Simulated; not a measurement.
# Ge4P4, PBE: a self-consistent calculation at fixed positions

Program: an electronic-structure code (development build), plane waves with its own PAW datasets. The cell is a known structure type with other elements put in, then strained and with its atoms displaced. It was generated, and needn't be a real material.

## Input

Lengths are in Å, energies in eV and positions fractional. Keys for the starting density, mixing and convergence are left out.

```yaml
crystal:
  lattice:
    - [3.66126, 0.013453, -0.008751]
    - [-1.81898, 3.192324, 0.006848]
    - [-0.029269, 0.009549, 12.267734]
  atoms:
    - { symbol: Ge, position: [0.306272, 0.625014, 0.134059] }
    - { symbol: Ge, position: [0.693504, 0.330957, 0.640038] }
    - { symbol: Ge, position: [0.372271, 0.636658, 0.380853] }
    - { symbol: Ge, position: [0.69429, 0.3316, 0.866315] }
    - { symbol: P, position: [0.041364, 0.021017, 0.976857] }
    - { symbol: P, position: [0.090438, 0.031976, 0.491611] }
    - { symbol: P, position: [0.650716, 0.376781, 0.233715] }
    - { symbol: P, position: [0.388365, 0.790326, 0.778268] }
kpoints:
  mp_grid: { grid: [6, 6, 2], shift: [0.0, 0.0, 0.0] }
magnetization:
  spin_polarized: false
scf:
  occupations: { method: fermi_dirac }
  lower_state_search: "off"
hamiltonian:
  pseudopotentials: { kind: paw }
  xc: pbe
basis:
  ecutwfc: 420
```

## Result

- Free energy: -20199.5227 eV per cell, -2524.9403 eV per atom (its zero depends on the PAW datasets)
- Energy extrapolated to zero smearing: -20199.4649 eV per cell
- Valence electrons: 76
- k-points at the start of the run: 40
- Spin: not polarised

Electrons near each atom are the smooth valence density's integral over a sphere (radii in Å: Ge 1.40, P 1.39). The spheres may overlap, only waves up to 11 Å⁻¹ are summed, and the values aren't ionic charges.

| Atom | Electrons |
|---|---|
| Ge 1 | 12.99 |
| Ge 2 | 12.75 |
| Ge 3 | 12.94 |
| Ge 4 | 13.45 |
| P 5 | 4.47 |
| P 6 | 4.50 |
| P 7 | 4.62 |
| P 8 | 4.92 |

Long-wave Fourier components of the smooth valence density, as its integral over the cell times exp(-iG·r), in electrons:

| h k l | d, Å | Re | Im |
|---|---|---|---|
| 0 0 1 | 12.268 | 0.77 | 1.59 |
| 0 0 2 | 6.134 | -4.01 | 2.31 |
| 0 0 3 | 4.089 | -4.00 | -2.26 |
| 0 1 0 | 3.199 | -20.2 | -2.89 |
| 1 0 0 | 3.188 | -16.4 | 0.93 |
| 1 -1 0 | 3.168 | -16.1 | 1.99 |
| 0 1 1 | 3.097 | 19.9 | 3.49 |
| 0 1 -1 | 3.094 | -20.2 | -5.07 |
| 1 0 -1 | 3.088 | 25.3 | -2.05 |
| 1 0 1 | 3.083 | -20.3 | 1.73 |
| 1 -1 -1 | 3.071 | -24.0 | 5.99 |
| 0 0 4 | 3.067 | -31.2 | 6.06 |
| 1 -1 1 | 3.063 | 19.0 | -8.04 |
| 0 1 2 | 2.838 | 4.30 | 2.65 |

This state isn't known to be the ground state.
